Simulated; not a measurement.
# F7SrAl2B2, a composed functional: a self-consistent calculation at fixed positions

Program: an electronic-structure code (development build), plane waves with its own PAW datasets. The cell is a known structure type with other elements put in, then strained and with its atoms displaced. It was generated, and needn't be a real material.

## Input

Lengths are in Å, energies in eV and positions fractional. Keys for the starting density, mixing and convergence are left out.

```yaml
crystal:
  lattice:
    - [2.66217, 4.615812, 0.003323]
    - [-2.662664, 4.616097, 0.001868]
    - [0.002532, -3.072423, 8.665333]
  atoms:
    - { symbol: F, position: [0.50058, 0.501014, 0.515279] }
    - { symbol: F, position: [0.332264, 0.943141, 0.785459] }
    - { symbol: F, position: [0.515182, 0.320029, 0.781111] }
    - { symbol: F, position: [0.965762, 0.527677, 0.781279] }
    - { symbol: F, position: [0.481668, 0.038779, 0.209863] }
    - { symbol: F, position: [0.081509, 0.659009, 0.194742] }
    - { symbol: F, position: [0.706009, 0.468669, 0.194812] }
    - { symbol: Sr, position: [0.9958, 0.034397, 0.005866] }
    - { symbol: Al, position: [0.568652, 0.570646, 0.704088] }
    - { symbol: Al, position: [0.442966, 0.425025, 0.292093] }
    - { symbol: B, position: [0.730379, 0.749741, 0.209379] }
    - { symbol: B, position: [0.246861, 0.258529, 0.804534] }
kpoints:
  mp_grid: { grid: [4, 4, 2], shift: [0.5, 0.5, 0.0] }
magnetization:
  spin_polarized: false
scf:
  occupations: { method: fermi_dirac, width: 0.0489 }
  lower_state_search: "off"
hamiltonian:
  pseudopotentials: { kind: paw }
  xc: { exchange: { pbe: 0.9, rpw86: 0.1 }, correlation: pbesol }
basis:
  ecutwfc: 420
```

## Result

- Free energy: -10619.0129 eV per cell, -884.9177 eV per atom (its zero depends on the PAW datasets)
- Energy extrapolated to zero smearing: -10618.9875 eV per cell
- Valence electrons: 71
- k-points at the start of the run: 16
- Spin: not polarised

Electrons near each atom are the smooth valence density's integral over a sphere (radii in Å: F 0.96, Sr 1.40, Al 1.40, B 1.15). The spheres may overlap, only waves up to 11 Å⁻¹ are summed, and the values aren't ionic charges.

| Atom | Electrons |
|---|---|
| F 1 | 6.81 |
| F 2 | 6.83 |
| F 3 | 6.74 |
| F 4 | 6.80 |
| F 5 | 6.83 |
| F 6 | 6.75 |
| F 7 | 6.78 |
| Sr 8 | 7.97 |
| Al 9 | 3.87 |
| Al 10 | 2.77 |
| B 11 | 3.57 |
| B 12 | 3.66 |

Long-wave Fourier components of the smooth valence density, as its integral over the cell times exp(-iG·r), in electrons:

| h k l | d, Å | Re | Im |
|---|---|---|---|
| 0 0 1 | 8.667 | 12.8 | 0.77 |
| 1 1 -1 | 4.544 | -6.96 | -1.17 |
| 1 0 0 | 4.542 | -7.88 | -0.89 |
| 0 1 0 | 4.542 | -8.75 | -1.31 |
| 1 1 0 | 4.351 | 2.52 | -0.88 |
| 0 1 -1 | 4.347 | 3.41 | -0.32 |
| 1 0 -1 | 4.346 | 3.90 | 1.08 |
| 0 0 2 | 4.333 | -23.8 | -4.62 |
| 1 0 1 | 3.764 | 18.7 | -1.47 |
| 0 1 1 | 3.762 | 16.6 | -1.79 |
| 1 1 -2 | 3.762 | 19.1 | 0.69 |
| 1 1 1 | 3.454 | -0.22 | -0.80 |
| 0 1 -2 | 3.451 | 0.72 | -3.68 |
| 1 0 -2 | 3.449 | 0.97 | 1.12 |

This state isn't known to be the ground state.
